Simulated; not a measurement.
# Ba3In2Br2O5, PBE: a self-consistent calculation at fixed positions

Program: an electronic-structure code (development build), plane waves with its own PAW datasets. The cell is a known structure type with other elements put in, then strained and with its atoms displaced. It was generated, and needn't be a real material.

## Input

Lengths are in Å, energies in eV and positions fractional. Keys for the starting density, mixing and convergence are left out.

```yaml
crystal:
  lattice:
    - [0.083803, 4.272699, 0.012129]
    - [4.202746, 0.083803, 0.004968]
    - [2.128657, 2.14256, -12.626341]
  atoms:
    - { symbol: Ba, position: [0.48474, 0.505303, 0.983522] }
    - { symbol: Ba, position: [0.327968, 0.325639, 0.33352] }
    - { symbol: Ba, position: [0.672419, 0.67087, 0.665312] }
    - { symbol: In, position: [0.025286, 0.092157, 0.839504] }
    - { symbol: In, position: [0.907445, 0.928743, 0.174326] }
    - { symbol: Br, position: [0.207625, 0.183958, 0.600929] }
    - { symbol: Br, position: [0.807146, 0.747144, 0.41227] }
    - { symbol: O, position: [0.605416, 0.102783, 0.804877] }
    - { symbol: O, position: [0.101967, 0.595795, 0.801477] }
    - { symbol: O, position: [0.399766, 0.891709, 0.192833] }
    - { symbol: O, position: [0.934947, 0.389188, 0.183812] }
    - { symbol: O, position: [0.010412, 0.949586, 0.002996] }
kpoints:
  mp_grid: { grid: [4, 4, 2], shift: [0.0, 0.5, 0.5] }
magnetization:
  spin_polarized: false
scf:
  occupations: { method: fermi_dirac }
  lower_state_search: "off"
hamiltonian:
  pseudopotentials: { kind: paw }
  xc: pbe
basis:
  ecutwfc: 420
```

## Result

- Free energy: -37458.9732 eV per cell, -3121.5811 eV per atom (its zero depends on the PAW datasets)
- Energy extrapolated to zero smearing: -37458.9732 eV per cell
- Valence electrons: 100
- k-points at the start of the run: 16
- Spin: not polarised

Electrons near each atom are the smooth valence density's integral over a sphere (radii in Å: Ba 1.40, In 1.40, Br 1.40, O 0.95). The spheres may overlap, only waves up to 11 Å⁻¹ are summed, and the values aren't ionic charges.

| Atom | Electrons |
|---|---|
| Ba 1 | 7.33 |
| Ba 2 | 7.43 |
| Ba 3 | 7.45 |
| In 4 | 11.85 |
| In 5 | 11.73 |
| Br 6 | 6.23 |
| Br 7 | 6.22 |
| O 8 | 5.69 |
| O 9 | 5.64 |
| O 10 | 5.63 |
| O 11 | 5.66 |
| O 12 | 5.64 |

Long-wave Fourier components of the smooth valence density, as its integral over the cell times exp(-iG·r), in electrons:

| h k l | d, Å | Re | Im |
|---|---|---|---|
| 0 0 1 | 12.635 | 15.6 | 0.96 |
| 0 0 2 | 6.317 | -18.6 | 0.91 |
| 1 0 0 | 4.214 | 15.2 | 1.73 |
| 0 0 3 | 4.212 | -14.0 | 2.25 |
| 1 0 1 | 4.207 | 10.3 | 0.19 |
| 0 1 0 | 4.145 | 12.4 | 0.85 |
| 0 1 1 | 4.142 | 13.2 | -0.67 |
| 1 0 -1 | 3.817 | 7.73 | 0.62 |
| 1 0 2 | 3.800 | 0.48 | -1.43 |
| 0 1 -1 | 3.762 | 4.08 | 0.93 |
| 0 1 2 | 3.756 | 2.72 | 0.12 |
| 1 0 -2 | 3.271 | -8.38 | -1.52 |
| 1 0 3 | 3.253 | -11.1 | -4.67 |
| 0 1 -2 | 3.234 | -11.2 | 3.72 |

This state isn't known to be the ground state.
